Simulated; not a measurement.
# Cr6Ga2, PBE: a self-consistent calculation at fixed positions

Program: an electronic-structure code (development build), plane waves with its own PAW datasets. The cell is strained, with displaced atoms. It was generated, and needn't be a real material.

## Input

Lengths are in Å, energies in eV and positions fractional. Keys for the starting density, mixing and convergence are left out.

```yaml
crystal:
  lattice:
    - [4.56435, -0.003708, 0.008815]
    - [-0.003708, 4.573489, -0.007255]
    - [0.008815, -0.007255, 4.568134]
  atoms:
    - { symbol: Cr, position: [0.256765, 0.969802, 0.515068] }
    - { symbol: Cr, position: [0.498504, 0.753837, 0.976545] }
    - { symbol: Cr, position: [0.749326, 0.980202, 0.4896] }
    - { symbol: Cr, position: [0.501911, 0.258601, 0.02012] }
    - { symbol: Cr, position: [0.973761, 0.510735, 0.77462] }
    - { symbol: Cr, position: [0.019584, 0.486881, 0.253643] }
    - { symbol: Ga, position: [0.021174, 0.996532, 0.013058] }
    - { symbol: Ga, position: [0.458826, 0.505975, 0.491403] }
kpoints:
  mp_grid: { grid: [4, 4, 4], shift: [0.5, 0.0, 0.5] }
magnetization:
  spin_polarized: false
scf:
  occupations: { method: fermi_dirac }
  lower_state_search: "off"
hamiltonian:
  pseudopotentials: { kind: paw }
  xc: pbe
basis:
  ecutwfc: 420
```

## Result

- Free energy: -27831.9166 eV per cell, -3478.9896 eV per atom (its zero depends on the PAW datasets)
- Energy extrapolated to zero smearing: -27831.8167 eV per cell
- Valence electrons: 110
- k-points at the start of the run: 32
- Spin: not polarised

Electrons near each atom are the smooth valence density's integral over a sphere (radii in Å: Cr 1.40, Ga 1.40). The spheres may overlap, only waves up to 11 Å⁻¹ are summed, and the values aren't ionic charges.

| Atom | Electrons |
|---|---|
| Cr 1 | 14.04 |
| Cr 2 | 14.02 |
| Cr 3 | 13.87 |
| Cr 4 | 13.93 |
| Cr 5 | 13.96 |
| Cr 6 | 14.02 |
| Ga 7 | 12.83 |
| Ga 8 | 12.90 |

Long-wave Fourier components of the smooth valence density, as its integral over the cell times exp(-iG·r), in electrons:

| h k l | d, Å | Re | Im |
|---|---|---|---|
| 0 1 0 | 4.574 | -0.58 | 4.15 |
| 0 0 1 | 4.568 | 1.37 | -1.05 |
| 1 0 0 | 4.564 | -0.52 | -3.74 |
| 0 1 -1 | 3.237 | 2.13 | -3.39 |
| 1 0 1 | 3.235 | -0.76 | 0.76 |
| 1 -1 0 | 3.233 | -1.87 | 1.25 |
| 1 1 0 | 3.228 | -0.34 | 0.47 |
| 0 1 1 | 3.227 | -6.41 | -2.92 |
| 1 0 -1 | 3.223 | 2.16 | 2.16 |
| 1 -1 1 | 2.645 | 2.92 | -5.67 |
| 1 1 1 | 2.637 | 4.20 | -3.89 |
| 1 1 -1 | 2.636 | -5.61 | -2.08 |
| 1 -1 -1 | 2.633 | -2.56 | -3.01 |
| 0 2 0 | 2.287 | 29.5 | 5.83 |

This state isn't known to be the ground state.
